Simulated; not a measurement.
# MnCu3, PBE: a self-consistent calculation at fixed positions

Program: an electronic-structure code (development build), plane waves with its own PAW datasets. The system is an isolated atom, molecule or cluster in a periodic box.

## Input

Lengths are in Å, energies in eV and positions fractional. Keys for the starting density, mixing and convergence are left out.

```yaml
crystal:
  lattice:
    - [10.507562, 0.0, 0.0]
    - [0.0, 10.507562, 0.0]
    - [0.0, 0.0, 10.507562]
  atoms:
    - { symbol: Mn, position: [0.5, 0.5, 0.5], spin: 4.5 }
    - { symbol: Cu, position: [0.647701842, 0.352298158, 0.647701842], spin: 1 }
    - { symbol: Cu, position: [0.647701842, 0.647701842, 0.647701842], spin: 1 }
    - { symbol: Cu, position: [0.647701842, 0.647701842, 0.352298158], spin: 1 }
kpoints:
  mp_grid: { grid: [1, 1, 1], shift: [0.0, 0.0, 0.0] }
magnetization:
  spin_polarized: true
scf:
  occupations: { method: fermi_dirac }
hamiltonian:
  pseudopotentials: { kind: paw }
  xc: pbe
basis:
  ecutwfc: 420
```

## Result

- Free energy: -23764.6819 eV per cell, -5941.1705 eV per atom (its zero depends on the PAW datasets)
- Energy extrapolated to zero smearing: -23764.6077 eV per cell
- Valence electrons: 72
- k-points at the start of the run: 1
- Spin: collinear
- Total spin moment of the cell: about 5.0 μB

Electrons near each atom are the smooth valence density's integral over a sphere (radii in Å: Mn 1.40, Cu 1.40). The spheres may overlap, only waves up to 11 Å⁻¹ are summed, and the values aren't ionic charges. The spin moments are the program's own, from other spheres that don't overlap.

| Atom | Electrons | Spin moment, μB |
|---|---|---|
| Mn 1 | 13.71 | 4.33 |
| Cu 2 | 18.02 | 0.04 |
| Cu 3 | 17.99 | 0.06 |
| Cu 4 | 18.02 | 0.04 |

Long-wave Fourier components of the smooth valence density, as its integral over the cell times exp(-iG·r), in electrons:

| h k l | d, Å | Re | Im |
|---|---|---|---|
| 0 0 1 | 10.508 | -47.7 | 14.8 |
| 0 1 0 | 10.508 | -47.7 | 14.8 |
| 1 0 0 | 10.508 | -47.8 | 44.6 |
| 0 1 1 | 7.430 | 44.9 | -17.4 |
| 0 1 -1 | 7.430 | 21.7 | 0.00 |
| 1 0 1 | 7.430 | 21.8 | -34.8 |
| 1 0 -1 | 7.430 | 44.9 | -17.5 |
| 1 1 0 | 7.430 | 21.8 | -34.8 |
| 1 -1 0 | 7.430 | 44.9 | -17.5 |
| 1 1 1 | 6.066 | -18.0 | 34.6 |
| 1 1 -1 | 6.066 | -17.9 | 6.38 |
| 1 -1 1 | 6.066 | -17.9 | 6.38 |
| 1 -1 -1 | 6.066 | -45.2 | 14.2 |
| 0 0 2 | 5.254 | -1.49 | -16.5 |

This state isn't known to be the ground state.
